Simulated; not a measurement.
# Mo2O8Cl2Fe2, r2SCAN +U: a self-consistent calculation at fixed positions

Program: an electronic-structure code (development build), plane waves with its own PAW datasets. The cell is strained, with displaced atoms. It was generated, and needn't be a real material.

## Input

Lengths are in Å, energies in eV and positions fractional. Keys for the starting density, mixing and convergence are left out.

```yaml
crystal:
  lattice:
    - [6.83943, -0.015069, -0.047167]
    - [-0.015069, 6.86493, -0.006179]
    - [-0.035905, -0.004703, 5.262047]
  atoms:
    - { symbol: Mo, position: [0.75295, 0.254848, 0.00835] }
    - { symbol: Mo, position: [0.25301, 0.753243, 0.000112] }
    - { symbol: O, position: [0.245519, 0.96247, 0.20763] }
    - { symbol: O, position: [0.535515, 0.248882, 0.207348] }
    - { symbol: O, position: [0.252568, 0.536323, 0.207594] }
    - { symbol: O, position: [0.962294, 0.251546, 0.20982] }
    - { symbol: O, position: [0.752971, 0.044396, 0.791616] }
    - { symbol: O, position: [0.037384, 0.751745, 0.794069] }
    - { symbol: O, position: [0.74754, 0.461888, 0.794612] }
    - { symbol: O, position: [0.460717, 0.753086, 0.786136] }
    - { symbol: Cl, position: [0.245156, 0.244191, 0.707706] }
    - { symbol: Cl, position: [0.752736, 0.754591, 0.288436] }
    - { symbol: Fe, position: [0.25131, 0.249825, 0.273324] }
    - { symbol: Fe, position: [0.747922, 0.753122, 0.724832] }
kpoints:
  mp_grid: { grid: [3, 3, 4], shift: [0.0, 0.0, 0.0] }
magnetization:
  spin_polarized: false
scf:
  occupations: { method: fermi_dirac }
  lower_state_search: "off"
hamiltonian:
  pseudopotentials: { kind: paw }
  xc: r2scan
  hubbard:
    projectors: all-electron-ortho-atomic
    sites: [{ species: Fe, l: d, u: 2.22, j: 0.65 }]
basis:
  ecutwfc: 500
```

## Result

- Free energy: -25618.8389 eV per cell, -1829.9171 eV per atom (its zero depends on the PAW datasets)
- Energy extrapolated to zero smearing: -25618.6471 eV per cell
- Valence electrons: 122
- k-points at the start of the run: 19
- Spin: not polarised

Electrons near each atom are the smooth valence density's integral over a sphere (radii in Å: Mo 1.40, O 0.95, Cl 1.28, Fe 1.40). The spheres may overlap, only waves up to 11 Å⁻¹ are summed, and the values aren't ionic charges.

| Atom | Electrons |
|---|---|
| Mo 1 | 13.81 |
| Mo 2 | 13.70 |
| O 3 | 5.69 |
| O 4 | 5.68 |
| O 5 | 5.66 |
| O 6 | 5.73 |
| O 7 | 5.66 |
| O 8 | 5.68 |
| O 9 | 5.68 |
| O 10 | 5.68 |
| Cl 11 | 6.16 |
| Cl 12 | 6.16 |
| Fe 13 | 15.66 |
| Fe 14 | 15.55 |

Eigenvalues of the Hubbard occupation matrices (for one spin):

- Fe 13 3d: 0.22 0.23 0.88 0.89 0.91
- Fe 14 3d: 0.21 0.23 0.89 0.90 0.91

Long-wave Fourier components of the smooth valence density, as its integral over the cell times exp(-iG·r), in electrons:

| h k l | d, Å | Re | Im |
|---|---|---|---|
| 0 1 0 | 6.865 | 0.67 | -0.31 |
| 1 0 0 | 6.839 | 0.05 | -0.11 |
| 0 0 1 | 5.262 | 25.8 | -0.61 |
| 1 -1 0 | 4.856 | 6.85 | 0.07 |
| 1 1 0 | 4.834 | -6.29 | -0.85 |
| 1 0 -1 | 4.198 | 31.1 | 0.10 |
| 0 1 -1 | 4.180 | 31.5 | -0.63 |
| 0 1 1 | 4.172 | -32.1 | 0.26 |
| 1 0 1 | 4.143 | -30.7 | -0.10 |
| 1 -1 -1 | 3.583 | -25.2 | -0.62 |
| 1 1 -1 | 3.580 | 25.1 | -0.49 |
| 1 -1 1 | 3.554 | -25.9 | -0.56 |
| 1 1 1 | 3.541 | 26.1 | -0.59 |
| 0 2 0 | 3.432 | -51.0 | 1.27 |

This state isn't known to be the ground state.
